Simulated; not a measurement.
# Ni2SrSb2, a composed functional: a self-consistent calculation at fixed positions

Program: an electronic-structure code (development build), plane waves with its own PAW datasets. The cell matches entry 1538260 of the Crystallography Open Database, at 0.975 times its volume per atom.

## Input

Lengths are in Å, energies in eV and positions fractional. Keys for the starting density, mixing and convergence are left out.

```yaml
crystal:
  lattice:
    - [0.0, 4.38299, 0.0]
    - [4.38299, 0.0, 0.0]
    - [2.191495, 2.191495, -5.294791]
  atoms:
    - { symbol: Ni, position: [0.75, 0.25, 0.5] }
    - { symbol: Ni, position: [0.25, 0.75, 0.5] }
    - { symbol: Sr, position: [0.0, 0.0, 0.0] }
    - { symbol: Sb, position: [0.375, 0.375, 0.25] }
    - { symbol: Sb, position: [0.625, 0.625, 0.75] }
kpoints:
  mp_grid: { grid: [3, 3, 2], shift: [0, 0, 0] }
magnetization:
  spin_polarized: false
scf:
  occupations: { method: fermi_dirac }
hamiltonian:
  pseudopotentials: { kind: paw }
  xc:
    exchange: hjs_pbesol
    correlation: pbesol
    exx: { coeff: 0.15, omega: 0.252 }
basis:
  ecutwfc: 420
```

## Result

The hybrid ran on the mesh above. Its free energy and density were then corrected to a 5×5×4 mesh, by adding the change that a PBEsol run showed between the two meshes.

- Free energy: -27970.4938 eV per cell, -5594.0988 eV per atom (its zero depends on the PAW datasets)
- Valence electrons: 76
- k-points at the start of the run: 8
- Spin: not polarised

Electrons near each atom are the smooth valence density's integral over a sphere (radii in Å: Ni 1.38, Sr 1.40, Sb 1.40). The spheres may overlap, only waves up to 11 Å⁻¹ are summed, and the values aren't ionic charges.

| Atom | Electrons |
|---|---|
| Ni 1 | 17.72 |
| Ni 2 | 17.72 |
| Sr 3 | 8.04 |
| Sb 4 | 13.38 |
| Sb 5 | 13.38 |

Long-wave Fourier components of the smooth valence density, as the integral over the cell of the density times exp(-iG·r), in electrons:

| h k l | d, Å | Re | Im |
|---|---|---|---|
| 0 0 1 | 5.295 | -25.3 | 0.00 |
| 0 1 0 | 4.050 | -9.23 | 0.00 |
| 0 1 1 | 4.050 | -9.23 | 0.00 |
| 1 0 0 | 4.050 | -9.23 | 0.00 |
| 1 0 1 | 4.050 | -9.23 | 0.00 |
| 1 1 1 | 3.099 | -4.83 | 0.00 |
| 1 -1 0 | 3.099 | -4.83 | 0.00 |
| 0 1 2 | 2.749 | 15.7 | 0.00 |
| 0 1 -1 | 2.749 | 15.7 | 0.00 |
| 1 0 2 | 2.749 | 15.7 | 0.00 |
| 1 0 -1 | 2.749 | 15.7 | 0.00 |
| 1 1 0 | 2.675 | 29.7 | 0.00 |
| 1 1 2 | 2.675 | 29.7 | 0.00 |
| 1 -1 1 | 2.675 | 29.7 | 0.00 |

This state isn't known to be the ground state. Spin polarisation was switched off, and a magnetic state may lie much lower.
